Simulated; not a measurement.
# CdBeF6, LDA: a self-consistent calculation at fixed positions

Program: an electronic-structure code (development build), plane waves with its own PAW datasets. The cell is a slab in vacuum. It was generated, and needn't be a real material.

## Input

Lengths are in Å, energies in eV and positions fractional. Keys for the starting density, mixing and convergence are left out.

```yaml
crystal:
  lattice:
    - [5.108586, 0.0, 0.0]
    - [2.417371, 4.543569, 0.0]
    - [0.0, 0.0, 11.938929]
  atoms:
    - { symbol: Cd, position: [0.324623, 0.29219, 0.242226] }
    - { symbol: Be, position: [0.96986, 0.954917, 0.045388] }
    - { symbol: F, position: [0.955729, 0.329784, 0.350169] }
    - { symbol: F, position: [0.65687, 0.921679, 0.347342] }
    - { symbol: F, position: [0.371438, 0.612626, 0.348428] }
    - { symbol: F, position: [0.6668, 0.270635, 0.1336] }
    - { symbol: F, position: [0.973728, 0.664975, 0.136896] }
    - { symbol: F, position: [0.257737, 0.98994, 0.137771] }
kpoints:
  mp_grid: { grid: [4, 4, 1], shift: [0.5, 0.0, 0.0] }
magnetization:
  spin_polarized: false
scf:
  occupations: { method: gaussian, width: 0.2437 }
  lower_state_search: "off"
hamiltonian:
  pseudopotentials: { kind: paw }
  xc: lda
basis:
  ecutwfc: 420
```

## Result

- Free energy: -12959.3181 eV per cell, -1619.9148 eV per atom (its zero depends on the PAW datasets)
- Energy extrapolated to zero smearing: -12959.1403 eV per cell
- Valence electrons: 64
- k-points at the start of the run: 8
- Spin: not polarised

Electrons near each atom are the smooth valence density's integral over a sphere (radii in Å: Cd 1.40, Be 1.31, F 0.96). The spheres may overlap, only waves up to 11 Å⁻¹ are summed, and the values aren't ionic charges.

| Atom | Electrons |
|---|---|
| Cd 1 | 18.63 |
| Be 2 | 1.43 |
| F 3 | 6.41 |
| F 4 | 6.40 |
| F 5 | 6.42 |
| F 6 | 6.60 |
| F 7 | 6.60 |
| F 8 | 6.61 |

Long-wave Fourier components of the smooth valence density, as its integral over the cell times exp(-iG·r), in electrons:

| h k l | d, Å | Re | Im |
|---|---|---|---|
| 0 0 1 | 11.939 | 3.89 | -52.6 |
| 0 0 2 | 5.970 | -25.8 | -3.74 |
| 0 1 0 | 4.544 | -3.61 | -14.3 |
| 1 0 0 | 4.510 | -5.66 | -11.7 |
| 1 1 0 | 4.395 | -10.2 | 9.45 |
| 0 1 1 | 4.247 | -11.1 | 2.11 |
| 0 1 -1 | 4.247 | 17.2 | -5.69 |
| 1 0 1 | 4.219 | -9.19 | 4.50 |
| 1 0 -1 | 4.219 | 14.8 | -7.91 |
| 1 1 1 | 4.125 | 10.8 | 13.5 |
| 1 1 -1 | 4.125 | -7.78 | -7.72 |
| 0 0 3 | 3.980 | -0.13 | -0.76 |
| 0 1 2 | 3.615 | 1.26 | 9.37 |
| 0 1 -2 | 3.615 | 7.28 | 17.6 |

This state isn't known to be the ground state.
